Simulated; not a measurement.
# Ge4Rh4Tb4, a composed functional: a self-consistent calculation at fixed positions

Program: an electronic-structure code (development build), plane waves with its own PAW datasets. The cell is a slab in vacuum. It was generated, and needn't be a real material.

## Input

Lengths are in Å, energies in eV and positions fractional. Keys for the starting density, mixing and convergence are left out.

```yaml
crystal:
  lattice:
    - [10.745058, 0.0, 0.0]
    - [-0.080412, -4.42953, 0.0]
    - [0.0, 0.0, 20.79970098]
  atoms:
    - { symbol: Ge, position: [0.364276, 0.20255, 0.46569931] }
    - { symbol: Ge, position: [0.732313, 0.765315, 0.54657073] }
    - { symbol: Ge, position: [0.814023, 0.235985, 0.42232131] }
    - { symbol: Ge, position: [0.189241, 0.630819, 0.51259434] }
    - { symbol: Rh, position: [0.201088, 0.23635, 0.59134028] }
    - { symbol: Rh, position: [0.955114, 0.706809, 0.46195407] }
    - { symbol: Rh, position: [0.630917, 0.243582, 0.50739928] }
    - { symbol: Rh, position: [0.316975, 0.681974, 0.40865972] }
    - { symbol: Tb, position: [0.085049, 0.221741, 0.43261502] }
    - { symbol: Tb, position: [0.644311, 0.735105, 0.41687027] }
    - { symbol: Tb, position: [0.958205, 0.141501, 0.58488339] }
    - { symbol: Tb, position: [0.455752, 0.648695, 0.56561121] }
kpoints:
  mp_grid: { grid: [2, 4, 1], shift: [0.0, 0.0, 0.0] }
magnetization:
  spin_polarized: false
scf:
  occupations: { method: fermi_dirac }
  lower_state_search: "off"
hamiltonian:
  pseudopotentials: { kind: paw }
  xc:
    exchange: { pbe: { weight: 1.0, kappa: 1.223, mu: 0.1522 } }
    correlation: pbe
efield:
  axis: 3
  dipole_correction: true
basis:
  ecutwfc: 420
```

## Result

- Free energy: -81916.9376 eV per cell, -6826.4115 eV per atom (its zero depends on the PAW datasets)
- Energy extrapolated to zero smearing: -81915.1883 eV per cell
- Valence electrons: 200
- k-points at the start of the run: 6
- Spin: not polarised

Electrons near each atom are the smooth valence density's integral over a sphere (radii in Å: Ge 1.40, Rh 1.40, Tb 1.40). The spheres may overlap, only waves up to 11 Å⁻¹ are summed, and the values aren't ionic charges.

| Atom | Electrons |
|---|---|
| Ge 1 | 12.83 |
| Ge 2 | 12.88 |
| Ge 3 | 12.89 |
| Ge 4 | 13.02 |
| Rh 5 | 16.12 |
| Rh 6 | 16.18 |
| Rh 7 | 16.24 |
| Rh 8 | 16.13 |
| Tb 9 | 17.04 |
| Tb 10 | 16.90 |
| Tb 11 | 16.87 |
| Tb 12 | 16.83 |

Long-wave Fourier components of the smooth valence density, as the integral over the cell of the density times exp(-iG·r), in electrons:

| h k l | d, Å | Re | Im |
|---|---|---|---|
| 0 0 1 | 20.800 | -181 | -7.61 |
| 1 0 0 | 10.743 | 7.34 | -6.13 |
| 0 0 2 | 10.400 | 131 | 13.4 |
| 1 0 1 | 9.545 | -1.32 | 6.83 |
| 1 0 -1 | 9.545 | -10.4 | 1.85 |
| 1 0 2 | 7.472 | -4.83 | -1.98 |
| 1 0 -2 | 7.472 | 8.86 | 2.08 |
| 0 0 3 | 6.933 | -65.4 | -15.9 |
| 1 0 3 | 5.825 | 8.56 | -7.30 |
| 1 0 -3 | 5.825 | -2.73 | -2.06 |
| 2 0 0 | 5.372 | -10.7 | -7.51 |
| 2 0 1 | 5.201 | 10.0 | 14.5 |
| 2 0 -1 | 5.201 | 8.09 | 0.91 |
| 0 0 4 | 5.200 | 4.14 | 15.0 |

This state isn't known to be the ground state. Spin polarisation was switched off, and a magnetic state may lie much lower.
